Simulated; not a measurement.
# Tm2SeO2, r2SCAN: a self-consistent calculation at fixed positions

Program: an electronic-structure code (development build), plane waves with its own PAW datasets. The cell is a known structure type with other elements put in, at an estimated volume. It was generated, and needn't be a real material.

## Input

Lengths are in Å, energies in eV and positions fractional. Keys for the starting density, mixing and convergence are left out.

```yaml
crystal:
  lattice:
    - [3.850907, 0.0, 0.0]
    - [-1.925454, 3.334986, 0.0]
    - [0.0, 0.0, 6.719304]
  atoms:
    - { symbol: Tm, position: [0.3333, 0.6667, 0.29] }
    - { symbol: Tm, position: [0.6667, 0.3333, 0.71] }
    - { symbol: Se, position: [0.0, 0.0, 0.0] }
    - { symbol: O, position: [0.3333, 0.6667, 0.64] }
    - { symbol: O, position: [0.6667, 0.3333, 0.36] }
kpoints:
  mp_grid: { grid: [5, 5, 3], shift: [0.0, 0.0, 0.0] }
magnetization:
  spin_polarized: false
scf:
  occupations: { method: fermi_dirac }
  lower_state_search: standard
hamiltonian:
  pseudopotentials: { kind: paw }
  xc: r2scan
basis:
  ecutwfc: 500
```

## Result

- Free energy: -32468.5957 eV per cell, -6493.7191 eV per atom (its zero depends on the PAW datasets)
- Energy extrapolated to zero smearing: -32468.2839 eV per cell
- Valence electrons: 74
- k-points at the start of the run: 24
- Spin: not polarised

Electrons near each atom are the smooth valence density's integral over a sphere (radii in Å: Tm 1.40, Se 1.40, O 0.95). The spheres may overlap, only waves up to 11 Å⁻¹ are summed, and the values aren't ionic charges.

| Atom | Electrons |
|---|---|
| Tm 1 | 20.89 |
| Tm 2 | 20.89 |
| Se 3 | 15.14 |
| O 4 | 5.71 |
| O 5 | 5.71 |

Long-wave Fourier components of the smooth valence density, as the integral over the cell of the density times exp(-iG·r), in electrons:

| h k l | d, Å | Re | Im |
|---|---|---|---|
| 0 0 1 | 6.719 | -2.93 | 0.00 |
| 0 0 2 | 3.360 | -19.3 | 0.00 |
| 0 1 0 | 3.335 | -9.86 | 0.00 |
| 1 0 0 | 3.335 | -9.86 | 0.00 |
| 1 -1 0 | 3.335 | -9.88 | 0.00 |
| 0 1 1 | 2.987 | 37.9 | 0.00 |
| 0 1 -1 | 2.987 | -2.42 | 0.00 |
| 1 0 1 | 2.987 | -2.42 | 0.00 |
| 1 0 -1 | 2.987 | 37.9 | 0.00 |
| 1 -1 1 | 2.987 | 37.9 | 0.00 |
| 1 -1 -1 | 2.987 | -2.42 | 0.00 |
| 0 1 2 | 2.367 | 16.7 | 0.00 |
| 0 1 -2 | 2.367 | 26.4 | 0.00 |
| 1 0 2 | 2.367 | 26.4 | 0.00 |

This state isn't known to be the ground state. Spin polarisation was switched off, and a magnetic state may lie much lower.
